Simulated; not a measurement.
# Cu4Er2, PBE +U: a self-consistent calculation at fixed positions

Program: an electronic-structure code (development build), plane waves with its own PAW datasets. The cell is a known structure type with other elements put in, at an estimated volume. It was generated, and needn't be a real material.

## Input

Lengths are in Å, energies in eV and positions fractional. Keys for the starting density, mixing and convergence are left out.

```yaml
crystal:
  lattice:
    - [0.0, 4.267551, 0.0]
    - [3.310087, -2.133775, 3.71131]
    - [3.310087, 2.133775, -3.71131]
  symmetry: { detect: false, time_reversal: true }
  atoms:
    - { symbol: Cu, position: [0.33, 0.28, 0.12] }
    - { symbol: Cu, position: [0.33, 0.88, 0.72] }
    - { symbol: Cu, position: [0.67, 0.12, 0.28] }
    - { symbol: Cu, position: [0.67, 0.72, 0.88] }
    - { symbol: Er, position: [0.895, 0.645, 0.355] }
    - { symbol: Er, position: [0.105, 0.355, 0.645] }
kpoints:
  mp_grid: { grid: [5, 4, 4], shift: [0.0, 0.0, 0.0] }
magnetization:
  spin_polarized: false
scf:
  occupations: { method: fermi_dirac }
hamiltonian:
  pseudopotentials: { kind: paw }
  xc: pbe
  hubbard:
    projectors: all-electron-ortho-atomic
    sites:
      - { species: Cu, l: d, u_eff: 6.67 }
      - { species: Er, l: f, u_eff: 5.05 }
basis:
  ecutwfc: 420
```

## Result

- Free energy: -50666.6387 eV per cell, -8444.4398 eV per atom (its zero depends on the PAW datasets)
- Energy extrapolated to zero smearing: -50666.5939 eV per cell
- Valence electrons: 120
- k-points at the start of the run: 42
- Spin: not polarised

Electrons near each atom are the smooth valence density's integral over a sphere (radii in Å: Cu 1.40, Er 1.40). The spheres may overlap, only waves up to 11 Å⁻¹ are summed, and the values aren't ionic charges.

| Atom | Electrons |
|---|---|
| Cu 1 | 18.71 |
| Cu 2 | 18.71 |
| Cu 3 | 18.71 |
| Cu 4 | 18.71 |
| Er 5 | 20.22 |
| Er 6 | 20.22 |

Eigenvalues of the Hubbard occupation matrices (for one spin):

- Cu 1 3d: 0.98 0.98 0.99 0.99 0.99
- Cu 2 3d: 0.98 0.98 0.99 0.99 0.99
- Cu 3 3d: 0.98 0.98 0.99 0.99 0.99
- Cu 4 3d: 0.98 0.98 0.99 0.99 0.99
- Er 5 4f: 0.00 0.98 0.99 0.99 0.99 0.99 0.99
- Er 6 4f: 0.00 0.98 0.99 0.99 0.99 0.99 0.99

Long-wave Fourier components of the smooth valence density, as its integral over the cell times exp(-iG·r), in electrons:

| h k l | d, Å | Re | Im |
|---|---|---|---|
| 0 0 1 | 4.941 | -4.09 | 0.00 |
| 0 1 0 | 4.941 | -4.09 | 0.00 |
| 0 1 -1 | 3.711 | 26.0 | 0.00 |
| 1 0 0 | 3.700 | -4.65 | 0.00 |
| 1 -1 1 | 3.700 | 4.64 | 0.00 |
| 0 1 1 | 3.310 | -18.5 | 0.00 |
| 1 0 -1 | 2.579 | -39.5 | 0.00 |
| 1 1 0 | 2.579 | -39.5 | 0.00 |
| 1 -2 1 | 2.579 | 39.5 | 0.00 |
| 1 -1 2 | 2.579 | 39.5 | 0.00 |
| 0 0 2 | 2.470 | -29.3 | 0.00 |
| 0 2 0 | 2.470 | -29.3 | 0.00 |
| 1 -1 -1 | 2.467 | 40.7 | 0.02 |
| 1 1 1 | 2.467 | 40.7 | 0.02 |

This state isn't known to be the ground state.
